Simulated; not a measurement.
# I4Rh4Bi4, r2SCAN: a self-consistent calculation at fixed positions

Program: an electronic-structure code (development build), plane waves with its own PAW datasets. The cell is a known structure type with other elements put in, then strained and with its atoms displaced. It was generated, and needn't be a real material.

## Input

Lengths are in Å, energies in eV and positions fractional. Keys for the starting density, mixing and convergence are left out.

```yaml
crystal:
  lattice:
    - [8.224243, 0.294892, 0.037974]
    - [0.282294, 6.893368, -0.168418]
    - [-3.855538, -0.302648, 7.225758]
  atoms:
    - { symbol: I, position: [0.352307, 0.365742, 0.654519] }
    - { symbol: I, position: [0.651743, 0.904665, 0.891988] }
    - { symbol: I, position: [0.665893, 0.610143, 0.393814] }
    - { symbol: I, position: [0.341183, 0.108061, 0.105511] }
    - { symbol: Rh, position: [0.802437, 0.366639, 0.057184] }
    - { symbol: Rh, position: [0.189938, 0.832138, 0.419841] }
    - { symbol: Rh, position: [0.182687, 0.634351, 0.97496] }
    - { symbol: Rh, position: [0.817791, 0.170969, 0.580238] }
    - { symbol: Bi, position: [0.021105, 0.193976, 0.353398] }
    - { symbol: Bi, position: [0.993548, 0.693932, 0.118494] }
    - { symbol: Bi, position: [0.925114, 0.849361, 0.597997] }
    - { symbol: Bi, position: [0.032158, 0.341692, 0.882889] }
kpoints:
  mp_grid: { grid: [3, 3, 3], shift: [0.5, 0.0, 0.5] }
magnetization:
  spin_polarized: false
scf:
  occupations: { method: cold, width: 0.0324 }
  lower_state_search: "off"
hamiltonian:
  pseudopotentials: { kind: paw }
  xc: r2scan
basis:
  ecutwfc: 500
```

## Result

- Free energy: -105411.4045 eV per cell, -8784.2837 eV per atom (its zero depends on the PAW datasets)
- Energy extrapolated to zero smearing: -105411.4042 eV per cell
- Valence electrons: 196
- k-points at the start of the run: 14
- Spin: not polarised

Electrons near each atom are the smooth valence density's integral over a sphere (radii in Å: I 1.40, Rh 1.40, Bi 1.40). The spheres may overlap, only waves up to 11 Å⁻¹ are summed, and the values aren't ionic charges.

| Atom | Electrons |
|---|---|
| I 1 | 15.05 |
| I 2 | 15.06 |
| I 3 | 15.13 |
| I 4 | 15.08 |
| Rh 5 | 16.11 |
| Rh 6 | 16.18 |
| Rh 7 | 16.49 |
| Rh 8 | 16.39 |
| Bi 9 | 12.80 |
| Bi 10 | 13.16 |
| Bi 11 | 13.01 |
| Bi 12 | 13.09 |

Long-wave Fourier components of the smooth valence density, as its integral over the cell times exp(-iG·r), in electrons:

| h k l | d, Å | Re | Im |
|---|---|---|---|
| 1 0 0 | 7.268 | 40.4 | 2.91 |
| 0 0 1 | 7.237 | 6.76 | -2.62 |
| 1 0 -1 | 7.006 | 6.51 | -1.60 |
| 0 1 0 | 6.873 | -2.49 | -3.09 |
| 1 1 -1 | 5.143 | -6.14 | 10.6 |
| 1 1 0 | 5.112 | 1.70 | 2.68 |
| 0 1 -1 | 5.106 | -25.4 | -1.95 |
| 1 -1 0 | 4.884 | -8.48 | 0.10 |
| 0 1 1 | 4.870 | -4.70 | -0.87 |
| 1 -1 -1 | 4.699 | -6.43 | -6.24 |
| 1 0 1 | 4.238 | -5.68 | -13.7 |
| 2 0 -1 | 4.099 | 11.3 | -8.19 |
| 1 0 -2 | 4.082 | 13.7 | 5.70 |
| 2 1 -1 | 3.649 | -6.21 | 7.48 |

This state isn't known to be the ground state.
